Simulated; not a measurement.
# Ti4Ni12, r2SCAN: a self-consistent calculation at fixed positions

Program: an electronic-structure code (development build), plane waves with its own PAW datasets. The cell matches entry 1010452 of the Crystallography Open Database, at 1.019 times its volume per atom.

## Input

Lengths are in Å, energies in eV and positions fractional. Keys for the starting density, mixing and convergence are left out.

```yaml
crystal:
  lattice:
    - [5.12813668, 0.0, 0.0]
    - [-2.56406834, 4.44110121, 0.0]
    - [0.0, 0.0, 8.35636716]
  atoms:
    - { symbol: Ti, position: [0.0, 0.0, 0.0] }
    - { symbol: Ti, position: [0.0, 0.0, 0.5] }
    - { symbol: Ti, position: [0.3333, 0.6667, 0.25] }
    - { symbol: Ti, position: [0.6666, 0.3333, 0.75] }
    - { symbol: Ni, position: [0.5, 0.0, 0.0] }
    - { symbol: Ni, position: [0.5, 0.5, 0.5] }
    - { symbol: Ni, position: [0.0, 0.5, 0.0] }
    - { symbol: Ni, position: [0.5, 0.0, 0.5] }
    - { symbol: Ni, position: [0.5, 0.5, 0.0] }
    - { symbol: Ni, position: [0.0, 0.5, 0.5] }
    - { symbol: Ni, position: [0.8333, 0.6667, 0.25] }
    - { symbol: Ni, position: [0.1666, 0.8333, 0.75] }
    - { symbol: Ni, position: [0.3333, 0.1666, 0.25] }
    - { symbol: Ni, position: [0.1667, 0.3333, 0.75] }
    - { symbol: Ni, position: [0.8334, 0.1667, 0.25] }
    - { symbol: Ni, position: [0.6667, 0.8334, 0.75] }
kpoints:
  mp_grid: { grid: [4, 4, 2], shift: [0.0, 0.0, 0.5] }
magnetization:
  spin_polarized: false
scf:
  occupations: { method: methfessel_paxton, width: 0.1793 }
  lower_state_search: "off"
hamiltonian:
  pseudopotentials: { kind: paw }
  xc: r2scan
basis:
  ecutwfc: 500
```

## Result

- Free energy: -80168.1788 eV per cell, -5010.5112 eV per atom (its zero depends on the PAW datasets)
- Energy extrapolated to zero smearing: -80168.1751 eV per cell
- Valence electrons: 264
- k-points at the start of the run: 10
- Spin: not polarised

Electrons near each atom are the smooth valence density's integral over a sphere (radii in Å: Ti 1.40, Ni 1.38). The spheres may overlap, only waves up to 11 Å⁻¹ are summed, and the values aren't ionic charges.

| Atom | Electrons |
|---|---|
| Ti 1 | 11.23 |
| Ti 2 | 11.23 |
| Ti 3 | 11.22 |
| Ti 4 | 11.22 |
| Ni 5 | 17.97 |
| Ni 6 | 17.97 |
| Ni 7 | 17.97 |
| Ni 8 | 17.97 |
| Ni 9 | 17.97 |
| Ni 10 | 17.97 |
| Ni 11 | 17.95 |
| Ni 12 | 17.95 |
| Ni 13 | 17.95 |
| Ni 14 | 17.95 |
| Ni 15 | 17.95 |
| Ni 16 | 17.95 |

Long-wave Fourier components of the smooth valence density, as its integral over the cell times exp(-iG·r), in electrons:

| h k l | d, Å | Re | Im |
|---|---|---|---|
| 0 1 0 | 4.441 | -6.36 | 0.00 |
| 1 0 0 | 4.441 | -6.37 | 0.00 |
| 1 -1 0 | 4.441 | -6.37 | 0.00 |
| 0 1 1 | 3.922 | -11.2 | 0.00 |
| 0 1 -1 | 3.922 | 11.2 | 0.00 |
| 1 0 1 | 3.922 | 11.2 | 0.00 |
| 1 0 -1 | 3.922 | -11.2 | 0.00 |
| 1 -1 1 | 3.922 | -11.2 | 0.00 |
| 1 -1 -1 | 3.922 | 11.2 | 0.00 |
| 0 1 2 | 3.043 | -19.3 | 0.00 |
| 0 1 -2 | 3.043 | -19.3 | 0.00 |
| 1 0 2 | 3.043 | -19.3 | 0.00 |
| 1 0 -2 | 3.043 | -19.3 | 0.00 |
| 1 -1 2 | 3.043 | -19.3 | 0.00 |

This state isn't known to be the ground state.
